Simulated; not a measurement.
# Sn2Ni2Co2, PBE: a self-consistent calculation at fixed positions

Program: an electronic-structure code (development build), plane waves with its own PAW datasets. The cell is disordered. It was generated, and needn't be a real material.

## Input

Lengths are in Å, energies in eV and positions fractional. Keys for the starting density, mixing and convergence are left out.

```yaml
crystal:
  lattice:
    - [4.0947, 0.038327, -1.451807]
    - [-0.036009, 4.564394, 0.265297]
    - [0.399495, -0.560421, 3.931419]
  atoms:
    - { symbol: Sn, position: [0.452811, 0.296498, 0.842903] }
    - { symbol: Sn, position: [0.82285, 0.031393, 0.56179] }
    - { symbol: Ni, position: [0.999132, 0.386677, 0.054511] }
    - { symbol: Ni, position: [0.685564, 0.779262, 0.007886] }
    - { symbol: Co, position: [0.256897, 0.702475, 0.549484] }
    - { symbol: Co, position: [0.201199, 0.928355, 0.067447] }
kpoints:
  mp_grid: { grid: [4, 4, 5], shift: [0.0, 0.5, 0.5] }
magnetization:
  spin_polarized: false
scf:
  occupations: { method: fermi_dirac }
  lower_state_search: "off"
hamiltonian:
  pseudopotentials: { kind: paw }
  xc: pbe
basis:
  ecutwfc: 420
```

## Result

- Free energy: -33974.8989 eV per cell, -5662.4832 eV per atom (its zero depends on the PAW datasets)
- Energy extrapolated to zero smearing: -33974.7818 eV per cell
- Valence electrons: 98
- k-points at the start of the run: 40
- Spin: not polarised

Electrons near each atom are the smooth valence density's integral over a sphere (radii in Å: Sn 1.40, Ni 1.38, Co 1.39). The spheres may overlap, only waves up to 11 Å⁻¹ are summed, and the values aren't ionic charges.

| Atom | Electrons |
|---|---|
| Sn 1 | 13.04 |
| Sn 2 | 12.93 |
| Ni 3 | 18.33 |
| Ni 4 | 18.52 |
| Co 5 | 17.26 |
| Co 6 | 17.56 |

Long-wave Fourier components of the smooth valence density, as its integral over the cell times exp(-iG·r), in electrons:

| h k l | d, Å | Re | Im |
|---|---|---|---|
| 0 1 0 | 4.553 | 7.29 | 13.4 |
| 1 0 0 | 4.219 | 7.85 | -7.69 |
| 0 0 1 | 3.862 | 25.1 | 4.65 |
| 1 0 -1 | 3.263 | 5.08 | 17.3 |
| 1 -1 0 | 3.156 | -6.13 | 9.46 |
| 0 1 -1 | 3.087 | -5.52 | -3.02 |
| 1 1 0 | 3.036 | 2.27 | -3.36 |
| 0 1 1 | 2.822 | 1.38 | -5.54 |
| 1 1 -1 | 2.712 | -13.6 | -28.9 |
| 1 -1 -1 | 2.595 | 11.3 | -13.1 |
| 1 0 1 | 2.561 | 2.93 | -4.42 |
| 1 -1 1 | 2.316 | 9.49 | -4.44 |
| 0 2 0 | 2.276 | -10.7 | 19.0 |
| 1 1 1 | 2.156 | -37.9 | -14.7 |

This state isn't known to be the ground state.
